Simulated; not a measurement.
# Nb2S2, r2SCAN: a self-consistent calculation at fixed positions

Program: an electronic-structure code (development build), plane waves with its own PAW datasets. The cell matches entry 1539266 of the Crystallography Open Database, at 1.017 times its volume per atom.

## Input

Lengths are in Å, energies in eV and positions fractional. Keys for the starting density, mixing and convergence are left out.

```yaml
crystal:
  lattice:
    - [1.669223, 2.891175, 0.0]
    - [-1.669223, 2.891175, 0.0]
    - [0.0, 0.0, 6.495894]
  atoms:
    - { symbol: Nb, position: [0.0, 0.0, 0.0] }
    - { symbol: Nb, position: [0.0, 0.0, 0.5] }
    - { symbol: S, position: [0.3333, 0.3334, 0.25] }
    - { symbol: S, position: [0.6666, 0.6667, 0.75] }
kpoints:
  mp_grid: { grid: [6, 6, 3], shift: [0.0, 0.0, 0.0] }
magnetization:
  spin_polarized: false
scf:
  occupations: { method: fermi_dirac }
  lower_state_search: "off"
hamiltonian:
  pseudopotentials: { kind: paw }
  xc: r2scan
basis:
  ecutwfc: 500
```

## Result

- Free energy: -10943.1316 eV per cell, -2735.7829 eV per atom (its zero depends on the PAW datasets)
- Energy extrapolated to zero smearing: -10943.0752 eV per cell
- Valence electrons: 38
- k-points at the start of the run: 26
- Spin: not polarised

Electrons near each atom are the smooth valence density's integral over a sphere (radii in Å: Nb 1.40, S 1.32). The spheres may overlap, only waves up to 11 Å⁻¹ are summed, and the values aren't ionic charges.

| Atom | Electrons |
|---|---|
| Nb 1 | 11.52 |
| Nb 2 | 11.52 |
| S 3 | 5.79 |
| S 4 | 5.79 |

Long-wave Fourier components of the smooth valence density, as its integral over the cell times exp(-iG·r), in electrons:

| h k l | d, Å | Re | Im |
|---|---|---|---|
| 0 0 2 | 3.248 | 8.86 | 0.00 |
| 0 1 0 | 2.891 | 10.5 | 0.00 |
| 1 0 0 | 2.891 | 10.5 | 0.00 |
| 1 1 0 | 2.891 | 10.5 | 0.00 |
| 0 1 1 | 2.641 | -3.50 | 0.00 |
| 0 1 -1 | 2.641 | 3.50 | 0.00 |
| 1 0 1 | 2.641 | -3.50 | 0.00 |
| 1 0 -1 | 2.641 | 3.50 | 0.00 |
| 1 1 1 | 2.641 | 3.50 | 0.00 |
| 1 1 -1 | 2.641 | -3.50 | 0.00 |
| 0 1 2 | 2.159 | 9.66 | 0.00 |
| 0 1 -2 | 2.159 | 9.66 | 0.00 |
| 1 0 2 | 2.159 | 9.66 | 0.00 |
| 1 0 -2 | 2.159 | 9.66 | 0.00 |

This state isn't known to be the ground state.
